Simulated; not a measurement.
# C2AsBr2H3, PBE: a self-consistent calculation at fixed positions

Program: an electronic-structure code (development build), plane waves with its own PAW datasets. The system is an isolated atom, molecule or cluster in a periodic box.

## Input

Lengths are in Å, energies in eV and positions fractional. Keys for the starting density, mixing and convergence are left out.

```yaml
crystal:
  lattice:
    - [11.346233, 0.0, 0.0]
    - [0.0, 11.440541, 0.0]
    - [0.0, 0.0, 12.494888]
  atoms:
    - { symbol: C, position: [0.485839872, 0.409090048, 0.357686684] }
    - { symbol: As, position: [0.586213787, 0.461262945, 0.447277339] }
    - { symbol: C, position: [0.578580635, 0.578799565, 0.543476746] }
    - { symbol: Br, position: [0.346044094, 0.512997077, 0.363936484] }
    - { symbol: H, position: [0.49778139, 0.343191529, 0.314232261] }
    - { symbol: H, position: [0.485807614, 0.609170986, 0.566279974] }
    - { symbol: H, position: [0.610025373, 0.656808471, 0.523117274] }
    - { symbol: Br, position: [0.653955906, 0.546669955, 0.685767739] }
kpoints:
  mp_grid: { grid: [1, 1, 1], shift: [0.0, 0.0, 0.0] }
magnetization:
  spin_polarized: false
scf:
  occupations: { method: fixed }
  lower_state_search: "off"
hamiltonian:
  pseudopotentials: { kind: paw }
  xc: pbe
basis:
  ecutwfc: 420
```

## Result

- Free energy: -10967.8754 eV per cell, -1370.9844 eV per atom (its zero depends on the PAW datasets)
- Valence electrons: 40
- k-points at the start of the run: 1
- Spin: not polarised

Electrons near each atom are the smooth valence density's integral over a sphere (radii in Å: C 1.06, As 1.40, Br 1.40, H 0.66). The spheres may overlap, only waves up to 11 Å⁻¹ are summed, and the values aren't ionic charges.

| Atom | Electrons |
|---|---|
| C 1 | 4.28 |
| As 2 | 14.85 |
| C 3 | 4.41 |
| Br 4 | 6.13 |
| H 5 | 1.06 |
| H 6 | 0.80 |
| H 7 | 1.00 |
| Br 8 | 6.09 |

Long-wave Fourier components of the smooth valence density, as the integral over the cell of the density times exp(-iG·r), in electrons:

| h k l | d, Å | Re | Im |
|---|---|---|---|
| 0 0 1 | 12.495 | -29.1 | -5.93 |
| 0 1 0 | 11.441 | -35.4 | -0.79 |
| 1 0 0 | 11.346 | -29.6 | 9.46 |
| 0 1 1 | 8.438 | 20.4 | 6.23 |
| 0 1 -1 | 8.438 | 31.3 | -4.46 |
| 1 0 1 | 8.400 | 15.3 | -1.89 |
| 1 0 -1 | 8.400 | 29.5 | -13.2 |
| 1 1 0 | 8.056 | 25.3 | -6.71 |
| 1 -1 0 | 8.056 | 26.7 | -9.95 |
| 1 1 1 | 6.771 | -9.17 | -1.71 |
| 1 1 -1 | 6.771 | -30.6 | 12.8 |
| 1 -1 1 | 6.771 | -17.9 | 5.14 |
| 1 -1 -1 | 6.771 | -21.7 | 10.5 |
| 0 0 2 | 6.247 | 8.89 | 11.1 |

This state isn't known to be the ground state.
